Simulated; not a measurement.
# Pb2Sb2O4Cl2, r2SCAN: a self-consistent calculation at fixed positions

Program: an electronic-structure code (development build), plane waves with its own PAW datasets. The cell is strained, with displaced atoms. It was generated, and needn't be a real material.

## Input

Lengths are in Å, energies in eV and positions fractional. Keys for the starting density, mixing and convergence are left out.

```yaml
crystal:
  lattice:
    - [5.406951, -0.130723, 0.00782]
    - [2.846318, -6.140792, -0.095199]
    - [-0.007603, -0.088191, -5.297598]
  atoms:
    - { symbol: Pb, position: [0.380855, 0.246088, 0.739803] }
    - { symbol: Pb, position: [0.602855, 0.764569, 0.262355] }
    - { symbol: Sb, position: [0.057969, 0.859374, 0.754916] }
    - { symbol: Sb, position: [0.900229, 0.14806, 0.283229] }
    - { symbol: O, position: [0.199851, 0.016291, 0.983755] }
    - { symbol: O, position: [0.798746, 0.985526, 0.499805] }
    - { symbol: O, position: [0.785317, 0.984059, 0.995884] }
    - { symbol: O, position: [0.220036, 0.007042, 0.47987] }
    - { symbol: Cl, position: [0.752652, 0.503117, 0.755025] }
    - { symbol: Cl, position: [0.253375, 0.47535, 0.26159] }
kpoints:
  mp_grid: { grid: [4, 3, 4], shift: [0.0, 0.5, 0.0] }
magnetization:
  spin_polarized: false
scf:
  occupations: { method: fermi_dirac, width: 0.0276 }
  lower_state_search: "off"
hamiltonian:
  pseudopotentials: { kind: paw }
  xc: r2scan
basis:
  ecutwfc: 500
```

## Result

- Free energy: -41282.7260 eV per cell, -4128.2726 eV per atom (its zero depends on the PAW datasets)
- Energy extrapolated to zero smearing: -41282.7260 eV per cell
- Valence electrons: 96
- k-points at the start of the run: 26
- Spin: not polarised

Electrons near each atom are the smooth valence density's integral over a sphere (radii in Å: Pb 1.40, Sb 1.40, O 0.95, Cl 1.28). The spheres may overlap, only waves up to 11 Å⁻¹ are summed, and the values aren't ionic charges.

| Atom | Electrons |
|---|---|
| Pb 1 | 11.83 |
| Pb 2 | 11.83 |
| Sb 3 | 13.98 |
| Sb 4 | 13.90 |
| O 5 | 5.77 |
| O 6 | 6.04 |
| O 7 | 5.86 |
| O 8 | 5.88 |
| Cl 9 | 6.23 |
| Cl 10 | 6.24 |

Long-wave Fourier components of the smooth valence density, as its integral over the cell times exp(-iG·r), in electrons:

| h k l | d, Å | Re | Im |
|---|---|---|---|
| 0 1 0 | 6.068 | 27.3 | -0.96 |
| 0 0 1 | 5.295 | -3.79 | 0.30 |
| 1 1 0 | 5.025 | 9.81 | 1.99 |
| 1 0 0 | 4.850 | 9.78 | 1.76 |
| 0 1 1 | 4.057 | 0.31 | 1.54 |
| 0 1 -1 | 3.926 | -2.03 | 1.82 |
| 1 1 1 | 3.663 | -13.3 | 0.12 |
| 1 1 -1 | 3.627 | 11.4 | 0.95 |
| 1 0 -1 | 3.607 | -11.9 | -2.83 |
| 1 0 1 | 3.547 | 11.4 | 1.58 |
| 1 2 0 | 3.315 | 18.7 | 0.35 |
| 1 -1 0 | 3.166 | 19.0 | 1.02 |
| 0 2 0 | 3.034 | 5.50 | 2.55 |
| 1 2 1 | 2.841 | -34.7 | 0.38 |

This state isn't known to be the ground state.
